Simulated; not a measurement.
# La3NAl, a composed functional: a self-consistent calculation at fixed positions

Program: an electronic-structure code (development build), plane waves with its own PAW datasets. The cell is a known structure type with other elements put in, at an estimated volume, with no exact symmetry. It was generated, and needn't be a real material.

## Input

Lengths are in Å, energies in eV and positions fractional. Keys for the starting density, mixing and convergence are left out.

```yaml
crystal:
  lattice:
    - [4.84745822, 0.02574239, -0.04385012]
    - [0.02574239, 4.94268777, -0.02725899]
    - [-0.04385012, -0.02725899, 4.78925609]
  atoms:
    - { symbol: La, position: [0.511382, 0.486483, 0.000304] }
    - { symbol: La, position: [0.994841, 0.50086, 0.491463] }
    - { symbol: La, position: [0.492712, 0.009349, 0.498519] }
    - { symbol: "N", position: [0.497935, 0.509867, 0.508276] }
    - { symbol: Al, position: [0.016418, 0.993527, 0.003474] }
kpoints:
  mp_grid: { grid: [4, 4, 4], shift: [0.0, 0.0, 0.0] }
magnetization:
  spin_polarized: false
scf:
  occupations: { method: cold, width: 0.1208 }
  lower_state_search: "off"
hamiltonian:
  pseudopotentials: { kind: paw }
  xc: { exchange: { rpbe: 0.89, b88: 0.11 }, correlation: vwn5 }
basis:
  ecutwfc: 420
```

## Result

- Free energy: -19928.3113 eV per cell, -3985.6623 eV per atom (its zero depends on the PAW datasets)
- Energy extrapolated to zero smearing: -19928.3104 eV per cell
- Valence electrons: 41
- k-points at the start of the run: 36
- Spin: not polarised

Electrons near each atom are the smooth valence density's integral over a sphere (radii in Å: La 1.40, N 1.02, Al 1.40). The spheres may overlap, only waves up to 11 Å⁻¹ are summed, and the values aren't ionic charges.

| Atom | Electrons |
|---|---|
| La 1 | 8.48 |
| La 2 | 8.46 |
| La 3 | 8.43 |
| N 4 | 5.05 |
| Al 5 | 2.04 |

Long-wave Fourier components of the smooth valence density, as its integral over the cell times exp(-iG·r), in electrons:

| h k l | d, Å | Re | Im |
|---|---|---|---|
| 0 1 0 | 4.942 | -9.96 | -0.66 |
| 1 0 0 | 4.847 | -9.87 | 0.17 |
| 0 0 1 | 4.788 | -9.80 | -0.27 |
| 1 1 0 | 3.478 | -0.20 | -0.26 |
| 0 1 -1 | 3.458 | -0.17 | -0.36 |
| 1 -1 0 | 3.443 | -0.21 | -1.32 |
| 1 0 -1 | 3.438 | -0.20 | 0.81 |
| 0 1 1 | 3.420 | -0.18 | -0.36 |
| 1 0 1 | 3.376 | -0.15 | -0.07 |
| 1 1 -1 | 2.842 | 7.94 | -0.15 |
| 1 -1 -1 | 2.802 | 7.61 | -0.73 |
| 1 -1 1 | 2.788 | 7.46 | 0.03 |
| 1 1 1 | 2.787 | 7.54 | 0.61 |
| 0 2 0 | 2.471 | 11.3 | -0.25 |

This state isn't known to be the ground state.
